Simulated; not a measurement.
# Pt4Sr2Cd8, a composed functional: a self-consistent calculation at fixed positions

Program: an electronic-structure code (development build), plane waves with its own PAW datasets. The cell is a slab in vacuum. It was generated, and needn't be a real material.

## Input

Lengths are in Å, energies in eV and positions fractional. Keys for the starting density, mixing and convergence are left out.

```yaml
crystal:
  lattice:
    - [8.303981, 0.0, 0.0]
    - [0.103534, -8.372921, 0.0]
    - [0.0, 0.0, 16.616111]
  atoms:
    - { symbol: Pt, position: [0.270398, 0.284037, 0.056785] }
    - { symbol: Pt, position: [0.802634, 0.17587, 0.188917] }
    - { symbol: Pt, position: [0.745545, 0.746363, 0.06498] }
    - { symbol: Pt, position: [0.20391, 0.789259, 0.202916] }
    - { symbol: Sr, position: [0.994079, 0.986658, 0.099131] }
    - { symbol: Sr, position: [0.508295, 0.502076, 0.18928] }
    - { symbol: Cd, position: [0.411615, 0.849651, 0.085316] }
    - { symbol: Cd, position: [0.317986, 0.064294, 0.200399] }
    - { symbol: Cd, position: [0.56576, 0.161019, 0.059788] }
    - { symbol: Cd, position: [0.650351, 0.899072, 0.185843] }
    - { symbol: Cd, position: [0.089868, 0.322095, 0.20394] }
    - { symbol: Cd, position: [0.14095, 0.591414, 0.069246] }
    - { symbol: Cd, position: [0.918183, 0.680547, 0.195324] }
    - { symbol: Cd, position: [0.829767, 0.44804, 0.05493] }
kpoints:
  mp_grid: { grid: [2, 2, 1], shift: [0.5, 0.0, 0.0] }
magnetization:
  spin_polarized: false
scf:
  occupations: { method: fermi_dirac }
  lower_state_search: "off"
hamiltonian:
  pseudopotentials: { kind: paw }
  xc: { exchange: rpw86, correlation: none }
basis:
  ecutwfc: 420
```

## Result

- Free energy: -122799.2990 eV per cell, -8771.3785 eV per atom (its zero depends on the PAW datasets)
- Energy extrapolated to zero smearing: -122799.2449 eV per cell
- Valence electrons: 252
- k-points at the start of the run: 2
- Spin: not polarised

Electrons near each atom are the smooth valence density's integral over a sphere (radii in Å: Pt 1.40, Sr 1.40, Cd 1.40). The spheres may overlap, only waves up to 11 Å⁻¹ are summed, and the values aren't ionic charges.

| Atom | Electrons |
|---|---|
| Pt 1 | 16.80 |
| Pt 2 | 16.91 |
| Pt 3 | 17.00 |
| Pt 4 | 17.02 |
| Sr 5 | 8.19 |
| Sr 6 | 7.92 |
| Cd 7 | 18.87 |
| Cd 8 | 18.86 |
| Cd 9 | 18.73 |
| Cd 10 | 18.97 |
| Cd 11 | 18.73 |
| Cd 12 | 18.74 |
| Cd 13 | 18.90 |
| Cd 14 | 18.73 |

Long-wave Fourier components of the smooth valence density, as its integral over the cell times exp(-iG·r), in electrons:

| h k l | d, Å | Re | Im |
|---|---|---|---|
| 0 0 1 | 16.616 | 154 | -167 |
| 0 1 0 | 8.373 | 11.5 | 9.86 |
| 0 0 2 | 8.308 | -14.5 | -161 |
| 1 0 0 | 8.303 | 8.99 | -2.44 |
| 0 1 1 | 7.477 | 8.08 | -13.6 |
| 0 1 -1 | 7.477 | -12.3 | 22.8 |
| 1 0 1 | 7.428 | -7.65 | -9.32 |
| 1 0 -1 | 7.428 | 2.71 | 15.7 |
| 1 1 0 | 5.933 | -52.5 | 2.24 |
| 0 1 2 | 5.897 | -12.9 | -17.1 |
| 0 1 -2 | 5.897 | -36.7 | 4.61 |
| 1 0 2 | 5.873 | -17.0 | 6.51 |
| 1 0 -2 | 5.873 | -19.2 | 11.1 |
| 1 -1 0 | 5.860 | -35.8 | -5.82 |

This state isn't known to be the ground state.
